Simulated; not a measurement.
# Os2LuSi2, HSE06: a self-consistent calculation at fixed positions

Program: an electronic-structure code (development build), plane waves with its own PAW datasets. The cell is strained, with displaced atoms. It was generated, and needn't be a real material.

## Input

Lengths are in Å, energies in eV and positions fractional. Keys for the starting density, mixing and convergence are left out.

```yaml
crystal:
  lattice:
    - [0.000834, 4.067908, -0.002339]
    - [4.063581, 0.000834, 0.00079]
    - [2.031289, 2.037089, -4.725286]
  atoms:
    - { symbol: Os, position: [0.782448, 0.236175, 0.467818] }
    - { symbol: Os, position: [0.280424, 0.747031, 0.449401] }
    - { symbol: Lu, position: [0.04887, 0.011278, 0.949047] }
    - { symbol: Si, position: [0.318964, 0.405843, 0.213441] }
    - { symbol: Si, position: [0.546858, 0.650648, 0.780147] }
kpoints:
  mp_grid: { grid: [3, 3, 3], shift: [0, 0, 0] }
magnetization:
  spin_polarized: false
scf:
  occupations: { method: gaussian, width: 0.1066 }
hamiltonian:
  pseudopotentials: { kind: paw }
  xc: hse06
basis:
  ecutwfc: 420
```

## Result

The hybrid ran on the mesh above. Its free energy and density were then corrected to a 5×5×4 mesh, by adding the change that a PBE run showed between the two meshes.

- Free energy: -38776.8508 eV per cell, -7755.3702 eV per atom (its zero depends on the PAW datasets)
- Valence electrons: 65
- k-points at the start of the run: 14
- Spin: not polarised

Electrons near each atom are the smooth valence density's integral over a sphere (radii in Å: Os 1.40, Lu 1.40, Si 1.40). The spheres may overlap, only waves up to 11 Å⁻¹ are summed, and the values aren't ionic charges.

| Atom | Electrons |
|---|---|
| Os 1 | 15.31 |
| Os 2 | 15.20 |
| Lu 3 | 22.98 |
| Si 4 | 5.05 |
| Si 5 | 4.24 |

Long-wave Fourier components of the smooth valence density, as its integral over the cell times exp(-iG·r), in electrons:

| h k l | d, Å | Re | Im |
|---|---|---|---|
| 0 0 1 | 4.724 | -3.48 | 0.09 |
| 1 0 1 | 3.738 | 15.2 | -1.09 |
| 1 0 0 | 3.735 | 16.0 | -6.98 |
| 0 1 0 | 3.733 | 17.4 | -0.88 |
| 0 1 1 | 3.732 | 16.2 | 5.40 |
| 1 1 1 | 2.876 | 1.30 | -2.44 |
| 1 -1 0 | 2.874 | 0.98 | 1.69 |
| 1 0 2 | 2.492 | 16.4 | 5.77 |
| 0 1 -1 | 2.490 | 13.3 | -5.65 |
| 1 0 -1 | 2.489 | 13.4 | -9.01 |
| 0 1 2 | 2.489 | 12.2 | 7.47 |
| 1 1 2 | 2.457 | 28.1 | 9.17 |
| 1 -1 1 | 2.457 | 29.3 | 1.38 |
| 1 1 0 | 2.456 | 28.1 | -7.55 |

This state isn't known to be the ground state.
